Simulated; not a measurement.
# Ir4As8, a composed functional: a self-consistent calculation at fixed positions

Program: an electronic-structure code (development build), plane waves with its own PAW datasets. The cell is strained, with displaced atoms. It was generated, and needn't be a real material.

## Input

Lengths are in Å, energies in eV and positions fractional. Keys for the starting density, mixing and convergence are left out.

```yaml
crystal:
  lattice:
    - [6.012318, 0.000411, 0.019509]
    - [0.000412, 6.066329, 0.020667]
    - [-2.39057, 0.019103, 5.636729]
  atoms:
    - { symbol: Ir, position: [0.300574, 0.001089, 0.282219] }
    - { symbol: Ir, position: [0.708722, 0.491156, 0.211148] }
    - { symbol: Ir, position: [0.670233, 0.011441, 0.702626] }
    - { symbol: Ir, position: [0.263611, 0.50176, 0.789043] }
    - { symbol: As, position: [0.340539, 0.34498, 0.167101] }
    - { symbol: As, position: [0.673298, 0.858584, 0.299143] }
    - { symbol: As, position: [0.673796, 0.647693, 0.769867] }
    - { symbol: As, position: [0.30996, 0.11288, 0.650336] }
    - { symbol: As, position: [0.153222, 0.610914, 0.359943] }
    - { symbol: As, position: [0.874724, 0.132193, 0.113121] }
    - { symbol: As, position: [0.85653, 0.367683, 0.643526] }
    - { symbol: As, position: [0.16917, 0.820052, 0.833992] }
kpoints:
  mp_grid: { grid: [3, 3, 3], shift: [0.0, 0.0, 0.5] }
magnetization:
  spin_polarized: false
scf:
  occupations: { method: fermi_dirac }
  lower_state_search: "off"
hamiltonian:
  pseudopotentials: { kind: paw }
  xc: { exchange: b88, correlation: vwn5 }
basis:
  ecutwfc: 420
```

## Result

- Free energy: -87492.5301 eV per cell, -7291.0442 eV per atom (its zero depends on the PAW datasets)
- Energy extrapolated to zero smearing: -87492.5164 eV per cell
- Valence electrons: 188
- k-points at the start of the run: 14
- Spin: not polarised

Electrons near each atom are the smooth valence density's integral over a sphere (radii in Å: Ir 1.40, As 1.40). The spheres may overlap, only waves up to 11 Å⁻¹ are summed, and the values aren't ionic charges.

| Atom | Electrons |
|---|---|
| Ir 1 | 16.50 |
| Ir 2 | 16.30 |
| Ir 3 | 16.59 |
| Ir 4 | 16.67 |
| As 5 | 14.83 |
| As 6 | 14.46 |
| As 7 | 14.47 |
| As 8 | 14.86 |
| As 9 | 14.23 |
| As 10 | 14.31 |
| As 11 | 14.46 |
| As 12 | 14.74 |

Long-wave Fourier components of the smooth valence density, as its integral over the cell times exp(-iG·r), in electrons:

| h k l | d, Å | Re | Im |
|---|---|---|---|
| 0 1 0 | 6.066 | -1.51 | 0.42 |
| 0 0 1 | 5.644 | -3.59 | 2.31 |
| 1 0 0 | 5.543 | -9.14 | -4.09 |
| 1 0 -1 | 5.053 | 1.14 | -1.95 |
| 0 1 1 | 4.146 | -9.97 | -3.96 |
| 0 1 -1 | 4.118 | 0.45 | -0.93 |
| 1 1 0 | 4.098 | -9.41 | -2.44 |
| 1 -1 0 | 4.086 | -5.93 | 1.36 |
| 1 -1 -1 | 3.889 | 22.5 | 15.3 |
| 1 1 -1 | 3.876 | 24.9 | 4.48 |
| 1 0 1 | 3.357 | 3.05 | 2.13 |
| 1 0 -2 | 3.035 | -6.59 | -5.32 |
| 0 2 0 | 3.033 | 26.7 | -3.34 |
| 2 0 -1 | 2.987 | -6.21 | 10.3 |

This state isn't known to be the ground state.
